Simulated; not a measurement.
# Pb2I2Br2S4, r2SCAN +U: a self-consistent calculation at fixed positions

Program: an electronic-structure code (development build), plane waves with its own PAW datasets. The cell is a known structure type with other elements put in, then strained and with its atoms displaced. It was generated, and needn't be a real material.

## Input

Lengths are in Å, energies in eV and positions fractional. Keys for the starting density, mixing and convergence are left out.

```yaml
crystal:
  lattice:
    - [0.006942, 4.095315, -0.012019]
    - [6.641383, -2.036431, -0.019546]
    - [0.221024, 0.029016, -10.183718]
  atoms:
    - { symbol: Pb, position: [0.265918, 0.562813, 0.302081] }
    - { symbol: Pb, position: [0.727834, 0.422739, 0.696149] }
    - { symbol: I, position: [0.975747, 0.010554, 0.505316] }
    - { symbol: I, position: [0.013995, 0.002672, 0.006078] }
    - { symbol: Br, position: [0.632974, 0.281479, 0.068701] }
    - { symbol: Br, position: [0.357048, 0.729813, 0.931147] }
    - { symbol: S, position: [0.904249, 0.844664, 0.259468] }
    - { symbol: S, position: [0.063627, 0.163501, 0.743749] }
    - { symbol: S, position: [0.340061, 0.707649, 0.559037] }
    - { symbol: S, position: [0.63997, 0.28537, 0.444732] }
kpoints:
  mp_grid: { grid: [5, 3, 2], shift: [0.5, 0.0, 0.5] }
magnetization:
  spin_polarized: false
scf:
  occupations: { method: fermi_dirac }
  lower_state_search: "off"
hamiltonian:
  pseudopotentials: { kind: paw }
  xc: r2scan
  hubbard:
    projectors: all-electron-ortho-atomic
    sites: [{ species: I, l: p, u_eff: 4.67 }]
total_charge: 2
basis:
  ecutwfc: 500
```

## Result

- Free energy: -48112.0571 eV per cell, -4811.2057 eV per atom (its zero depends on the PAW datasets)
- Energy extrapolated to zero smearing: -48111.9655 eV per cell
- Valence electrons: 98
- k-points at the start of the run: 15
- Spin: not polarised

Electrons near each atom are the smooth valence density's integral over a sphere (radii in Å: Pb 1.40, I 1.40, Br 1.40, S 1.32). The spheres may overlap, only waves up to 11 Å⁻¹ are summed, and the values aren't ionic charges.

| Atom | Electrons |
|---|---|
| Pb 1 | 11.78 |
| Pb 2 | 11.83 |
| I 3 | 14.81 |
| I 4 | 14.79 |
| Br 5 | 5.87 |
| Br 6 | 5.86 |
| S 7 | 5.05 |
| S 8 | 5.12 |
| S 9 | 4.99 |
| S 10 | 5.05 |

Eigenvalues of the Hubbard occupation matrices (for one spin):

- I 3 5p: 0.63 0.69 0.75
- I 4 5p: 0.62 0.69 0.77

Long-wave Fourier components of the smooth valence density, as its integral over the cell times exp(-iG·r), in electrons:

| h k l | d, Å | Re | Im |
|---|---|---|---|
| 0 0 1 | 10.183 | -7.77 | 0.02 |
| 0 1 0 | 6.643 | 9.30 | -2.30 |
| 0 1 1 | 5.630 | 16.2 | 1.33 |
| 0 1 -1 | 5.500 | -2.31 | 0.88 |
| 0 0 2 | 5.091 | 14.6 | -2.13 |
| 0 1 2 | 4.092 | 24.5 | -1.79 |
| 0 1 -2 | 3.992 | 38.4 | 0.87 |
| 1 0 0 | 3.917 | 18.3 | 0.93 |
| 1 -1 0 | 3.910 | 14.2 | 2.14 |
| 1 0 1 | 3.672 | -9.40 | -2.69 |
| 1 -1 -1 | 3.653 | -6.90 | -2.24 |
| 1 -1 1 | 3.648 | 9.71 | -4.47 |
| 1 0 -1 | 3.640 | 8.91 | -2.90 |
| 0 0 3 | 3.394 | 13.9 | 0.15 |

This state isn't known to be the ground state.
